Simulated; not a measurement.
# Se2Ti, a composed functional: a self-consistent calculation at fixed positions

Program: an electronic-structure code (development build), plane waves with its own PAW datasets. The cell is a crystal's, with a point defect. It was generated, and needn't be a real material.

## Input

Lengths are in Å, energies in eV and positions fractional. Keys for the starting density, mixing and convergence are left out.

```yaml
crystal:
  lattice:
    - [3.509779, -0.013523, -0.019933]
    - [-1.766601, 3.146022, -0.017987]
    - [-0.033845, -0.054806, 5.882861]
  atoms:
    - { symbol: Se, position: [0.013209, 0.019134, 0.009126] }
    - { symbol: Ti, position: [0.362814, 0.661128, 0.259969] }
    - { symbol: Se, position: [0.657429, 0.317597, 0.722608] }
kpoints:
  mp_grid: { grid: [4, 4, 2], shift: [0, 0, 0] }
magnetization:
  spin_polarized: false
scf:
  occupations: { method: fermi_dirac }
hamiltonian:
  pseudopotentials: { kind: paw }
  xc: { exchange: pbe, correlation: pbe, exx: { coeff: 0.342 } }
basis:
  ecutwfc: 420
```

## Result

The hybrid ran on the mesh above. Its free energy and density were then corrected to a 6×6×3 mesh, by adding the change that a PBE run showed between the two meshes.

- Free energy: -13440.1025 eV per cell, -4480.0342 eV per atom (its zero depends on the PAW datasets)
- Valence electrons: 44
- k-points at the start of the run: 20
- Spin: not polarised

Electrons near each atom are the smooth valence density's integral over a sphere (radii in Å: Se 1.40, Ti 1.40). The spheres may overlap, only waves up to 11 Å⁻¹ are summed, and the values aren't ionic charges.

| Atom | Electrons |
|---|---|
| Se 1 | 15.27 |
| Ti 2 | 10.59 |
| Se 3 | 14.89 |

Long-wave Fourier components of the smooth valence density, as its integral over the cell times exp(-iG·r), in electrons:

| h k l | d, Å | Re | Im |
|---|---|---|---|
| 0 0 1 | 5.882 | 11.1 | 3.13 |
| 0 1 0 | 3.139 | 2.61 | -5.24 |
| 1 -1 0 | 3.074 | 2.97 | -1.95 |
| 1 0 0 | 3.053 | 0.23 | 2.77 |
| 0 0 2 | 2.941 | -6.49 | -4.29 |
| 0 1 -1 | 2.790 | -3.67 | 1.33 |
| 0 1 1 | 2.748 | 25.7 | -1.19 |
| 1 0 -1 | 2.731 | 24.7 | -0.16 |
| 1 -1 -1 | 2.725 | -3.55 | 5.55 |
| 1 -1 1 | 2.723 | 25.9 | -2.49 |
| 1 0 1 | 2.689 | -2.04 | -3.85 |
| 0 1 -2 | 2.166 | 17.5 | 1.94 |
| 1 0 -2 | 2.139 | 13.2 | -3.39 |
| 0 1 2 | 2.127 | 11.0 | 1.42 |

This state isn't known to be the ground state.
